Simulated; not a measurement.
# TePd3, PBE +U: a self-consistent calculation at fixed positions

Program: an electronic-structure code (development build), plane waves with its own PAW datasets. The cell is a known structure type with other elements put in, at an estimated volume. It was generated, and needn't be a real material.

## Input

Lengths are in Å, energies in eV and positions fractional. Keys for the starting density, mixing and convergence are left out.

```yaml
crystal:
  lattice:
    - [4.11438777, 0.0, 0.0]
    - [0.0, 4.11438777, 0.0]
    - [0.0, 0.0, 4.11438777]
  atoms:
    - { symbol: Te, position: [0.0, 0.0, 0.0] }
    - { symbol: Pd, position: [0.0, 0.5, 0.5] }
    - { symbol: Pd, position: [0.5, 0.0, 0.5] }
    - { symbol: Pd, position: [0.5, 0.5, 0.0] }
kpoints:
  mp_grid: { grid: [5, 5, 5], shift: [0.0, 0.0, 0.0] }
magnetization:
  spin_polarized: true
  magnetic_field: -49.69
scf:
  occupations: { method: fermi_dirac }
hamiltonian:
  pseudopotentials: { kind: paw }
  xc: pbe
  hubbard:
    projectors: all-electron-ortho-atomic
    sites: [{ species: Pd, l: d, u_eff: 1.8 }]
basis:
  ecutwfc: 420
```

## Result

- Free energy: -27897.8939 eV per cell, -6974.4735 eV per atom (its zero depends on the PAW datasets)
- Energy extrapolated to zero smearing: -27897.8285 eV per cell
- Valence electrons: 70
- k-points at the start of the run: 10
- Spin: collinear, with every site's spin moment under 0.01 μB

Electrons near each atom are the smooth valence density's integral over a sphere (radii in Å: Te 1.40, Pd 1.40). The spheres may overlap, only waves up to 11 Å⁻¹ are summed, and the values aren't ionic charges.

| Atom | Electrons |
|---|---|
| Te 1 | 14.02 |
| Pd 2 | 17.29 |
| Pd 3 | 17.29 |
| Pd 4 | 17.29 |

Long-wave Fourier components of the smooth valence density, as its integral over the cell times exp(-iG·r), in electrons:

| h k l | d, Å | Re | Im |
|---|---|---|---|
| 0 0 1 | 4.114 | -2.60 | 0.00 |
| 0 1 0 | 4.114 | -2.60 | 0.00 |
| 1 0 0 | 4.114 | -2.60 | 0.00 |
| 0 1 1 | 2.909 | -2.33 | 0.00 |
| 0 1 -1 | 2.909 | -2.33 | 0.00 |
| 1 0 1 | 2.909 | -2.33 | 0.00 |
| 1 0 -1 | 2.909 | -2.33 | 0.00 |
| 1 1 0 | 2.909 | -2.33 | 0.00 |
| 1 -1 0 | 2.909 | -2.33 | 0.00 |
| 1 1 1 | 2.375 | 35.4 | 0.00 |
| 1 1 -1 | 2.375 | 35.4 | 0.00 |
| 1 -1 1 | 2.375 | 35.4 | 0.00 |
| 1 -1 -1 | 2.375 | 35.4 | 0.00 |
| 0 0 2 | 2.057 | 29.5 | 0.00 |

This state isn't known to be the ground state.
